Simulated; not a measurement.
# ClCAs2, PBE: a self-consistent calculation at fixed positions

Program: an electronic-structure code (development build), plane waves with its own PAW datasets. The cell is a known structure type with other elements put in, then strained and with its atoms displaced. It was generated, and needn't be a real material.

## Input

Lengths are in Å, energies in eV and positions fractional. Keys for the starting density, mixing and convergence are left out.

```yaml
crystal:
  lattice:
    - [1.765601, 3.159784, 0.067974]
    - [-1.648757, 3.092324, 0.145828]
    - [-0.184103, -1.853891, 7.142237]
  atoms:
    - { symbol: Cl, position: [0.027634, 0.993041, 0.979807] }
    - { symbol: C, position: [0.471924, 0.550743, 0.533789] }
    - { symbol: As, position: [0.27738, 0.219225, 0.67366] }
    - { symbol: As, position: [0.738798, 0.77882, 0.27441] }
kpoints:
  mp_grid: { grid: [6, 6, 3], shift: [0.0, 0.5, 0.5] }
magnetization:
  spin_polarized: false
scf:
  occupations: { method: fermi_dirac }
  lower_state_search: "off"
hamiltonian:
  pseudopotentials: { kind: paw }
  xc: pbe
basis:
  ecutwfc: 420
```

## Result

- Free energy: -11038.6864 eV per cell, -2759.6716 eV per atom (its zero depends on the PAW datasets)
- Energy extrapolated to zero smearing: -11038.6581 eV per cell
- Valence electrons: 41
- k-points at the start of the run: 54
- Spin: not polarised

Electrons near each atom are the smooth valence density's integral over a sphere (radii in Å: Cl 1.28, C 1.06, As 1.40). The spheres may overlap, only waves up to 11 Å⁻¹ are summed, and the values aren't ionic charges.

| Atom | Electrons |
|---|---|
| Cl 1 | 6.12 |
| C 2 | 3.40 |
| As 3 | 13.79 |
| As 4 | 13.40 |

Long-wave Fourier components of the smooth valence density, as its integral over the cell times exp(-iG·r), in electrons:

| h k l | d, Å | Re | Im |
|---|---|---|---|
| 0 0 1 | 7.196 | -5.80 | 0.17 |
| 0 0 2 | 3.598 | -10.1 | -5.66 |
| 1 1 -1 | 3.058 | 5.94 | -2.02 |
| 1 1 0 | 3.052 | -14.1 | 0.08 |
| 1 0 0 | 3.012 | -1.20 | -0.96 |
| 0 1 0 | 2.943 | 4.83 | 0.78 |
| 1 0 -1 | 2.936 | -12.0 | 3.60 |
| 0 1 -1 | 2.789 | -13.3 | 2.46 |
| 0 1 1 | 2.663 | 20.3 | 2.17 |
| 1 0 1 | 2.644 | 22.5 | 1.79 |
| 1 1 -2 | 2.625 | 18.7 | -6.03 |
| 1 1 1 | 2.613 | 7.64 | 1.41 |
| 1 0 -2 | 2.497 | 11.9 | -6.37 |
| 0 0 3 | 2.399 | 13.0 | 8.30 |

This state isn't known to be the ground state.
